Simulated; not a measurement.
# Si2Ir3Y, r2SCAN: a self-consistent calculation at fixed positions

Program: an electronic-structure code (development build), plane waves with its own PAW datasets. The cell is a known structure type with other elements put in, at an estimated volume. It was generated, and needn't be a real material.

## Input

Lengths are in Å, energies in eV and positions fractional. Keys for the starting density, mixing and convergence are left out.

```yaml
crystal:
  lattice:
    - [5.766174, 0.0, 0.0]
    - [2.883087, -4.999163, 0.0]
    - [0.069228, 0.0, -3.305044]
  atoms:
    - { symbol: Si, position: [0.333, 0.334, 0.0] }
    - { symbol: Si, position: [0.667, 0.666, 0.0] }
    - { symbol: Ir, position: [0.5, 0.5, 0.5] }
    - { symbol: Ir, position: [0.0, 0.5, 0.5] }
    - { symbol: Ir, position: [0.5, 0.0, 0.5] }
    - { symbol: "Y", position: [0.0, 0.0, 0.0] }
kpoints:
  mp_grid: { grid: [4, 4, 5], shift: [0.0, 0.0, 0.5] }
magnetization:
  spin_polarized: false
scf:
  occupations: { method: fermi_dirac, width: 0.0909 }
  lower_state_search: "off"
hamiltonian:
  pseudopotentials: { kind: paw }
  xc: r2scan
basis:
  ecutwfc: 500
```

## Result

- Free energy: -40989.0305 eV per cell, -6831.5051 eV per atom (its zero depends on the PAW datasets)
- Energy extrapolated to zero smearing: -40989.0072 eV per cell
- Valence electrons: 70
- k-points at the start of the run: 27
- Spin: not polarised

Electrons near each atom are the smooth valence density's integral over a sphere (radii in Å: Si 1.40, Ir 1.40, Y 1.40). The spheres may overlap, only waves up to 11 Å⁻¹ are summed, and the values aren't ionic charges.

| Atom | Electrons |
|---|---|
| Si 1 | 4.57 |
| Si 2 | 4.57 |
| Ir 3 | 16.42 |
| Ir 4 | 16.42 |
| Ir 5 | 16.41 |
| Y 6 | 8.74 |

Long-wave Fourier components of the smooth valence density, as its integral over the cell times exp(-iG·r), in electrons:

| h k l | d, Å | Re | Im |
|---|---|---|---|
| 0 1 0 | 4.999 | -8.46 | 0.00 |
| 1 0 0 | 4.994 | -8.43 | 0.00 |
| 1 1 0 | 4.994 | -8.43 | 0.00 |
| 0 0 1 | 3.305 | -24.2 | 0.00 |
| 1 -1 0 | 2.885 | -2.94 | 0.00 |
| 1 2 0 | 2.885 | -2.94 | 0.00 |
| 2 1 0 | 2.882 | -2.95 | 0.00 |
| 1 0 1 | 2.780 | 13.0 | 0.00 |
| 1 1 1 | 2.780 | 13.0 | 0.00 |
| 0 1 1 | 2.757 | 12.9 | 0.00 |
| 0 1 -1 | 2.757 | 12.9 | 0.00 |
| 1 0 -1 | 2.733 | 12.8 | 0.00 |
| 1 1 -1 | 2.733 | 12.8 | 0.00 |
| 0 2 0 | 2.500 | 27.8 | 0.00 |

This state isn't known to be the ground state.
